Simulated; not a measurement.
# N4H8MnCl2, r2SCAN +U: a self-consistent calculation at fixed positions

Program: an electronic-structure code (development build), plane waves with its own PAW datasets. The cell is a slab in vacuum. It was generated, and needn't be a real material.

## Input

Lengths are in Å, energies in eV and positions fractional. Keys for the starting density, mixing and convergence are left out.

```yaml
crystal:
  lattice:
    - [5.877059, 0.0, 0.0]
    - [-0.868178, -6.080008, 0.0]
    - [0.0, 0.0, 19.96571585]
  atoms:
    - { symbol: "N", position: [0.662158, 0.949149, 0.55680227] }
    - { symbol: "N", position: [0.764934, 0.839979, 0.51128664] }
    - { symbol: "N", position: [0.195898, 0.212524, 0.51568024] }
    - { symbol: "N", position: [0.065362, 0.340895, 0.55761401] }
    - { symbol: H, position: [0.607577, 0.061526, 0.52787186] }
    - { symbol: H, position: [0.924306, 0.76755, 0.53880715] }
    - { symbol: H, position: [0.245101, 0.110365, 0.54359242] }
    - { symbol: H, position: [0.957378, 0.419652, 0.52860939] }
    - { symbol: Mn, position: [0.006823, 0.017962, 0.43168622] }
    - { symbol: Cl, position: [0.699317, 0.294827, 0.42572979] }
    - { symbol: Cl, position: [0.272172, 0.736538, 0.43661927] }
    - { symbol: H, position: [0.516008, 0.847818, 0.57427021] }
    - { symbol: H, position: [0.687325, 0.694793, 0.49006519] }
    - { symbol: H, position: [0.335079, 0.362376, 0.49200034] }
    - { symbol: H, position: [0.18166, 0.498195, 0.56349108] }
kpoints:
  mp_grid: { grid: [3, 3, 1], shift: [0.5, 0.5, 0.0] }
magnetization:
  spin_polarized: false
scf:
  occupations: { method: methfessel_paxton, width: 0.0745 }
  lower_state_search: "off"
hamiltonian:
  pseudopotentials: { kind: paw }
  xc: r2scan
  hubbard:
    projectors: all-electron-ortho-atomic
    sites: [{ species: Mn, l: d, u_eff: 3.11 }]
efield:
  axis: 3
  dipole_correction: true
basis:
  ecutwfc: 500
```

## Result

- Free energy: -7734.0925 eV per cell, -515.6062 eV per atom (its zero depends on the PAW datasets)
- Energy extrapolated to zero smearing: -7734.0878 eV per cell
- Valence electrons: 57
- k-points at the start of the run: 5
- Spin: not polarised

Electrons near each atom are the smooth valence density's integral over a sphere (radii in Å: N 1.02, H 0.66, Mn 1.40, Cl 1.28). The spheres may overlap, only waves up to 11 Å⁻¹ are summed, and the values aren't ionic charges.

| Atom | Electrons |
|---|---|
| N 1 | 5.72 |
| N 2 | 5.54 |
| N 3 | 5.42 |
| N 4 | 5.38 |
| H 5 | 1.03 |
| H 6 | 0.70 |
| H 7 | 1.18 |
| H 8 | 0.95 |
| Mn 9 | 13.81 |
| Cl 10 | 6.17 |
| Cl 11 | 6.17 |
| H 12 | 0.92 |
| H 13 | 0.93 |
| H 14 | 0.64 |
| H 15 | 0.84 |

Eigenvalues of the Hubbard occupation matrices (for one spin):

- Mn 9 3d: 0.08 0.12 0.56 0.99 1.00

Long-wave Fourier components of the smooth valence density, as its integral over the cell times exp(-iG·r), in electrons:

| h k l | d, Å | Re | Im |
|---|---|---|---|
| 0 0 1 | 19.966 | -52.7 | -6.09 |
| 0 0 2 | 9.983 | 41.1 | 10.2 |
| 0 0 3 | 6.655 | -25.2 | -11.0 |
| 0 1 0 | 6.080 | 16.0 | -4.09 |
| 1 0 0 | 5.818 | 14.0 | 1.36 |
| 0 1 1 | 5.816 | -14.8 | 0.29 |
| 0 1 -1 | 5.816 | -14.8 | 6.96 |
| 1 0 1 | 5.586 | -13.3 | -4.42 |
| 1 0 -1 | 5.586 | -12.5 | 2.11 |
| 0 1 2 | 5.193 | 11.3 | 3.55 |
| 0 1 -2 | 5.193 | 11.8 | -8.33 |
| 1 0 2 | 5.027 | 10.7 | 6.49 |
| 1 0 -2 | 5.027 | 8.97 | -5.19 |
| 0 0 4 | 4.991 | 8.95 | 8.62 |

This state isn't known to be the ground state.
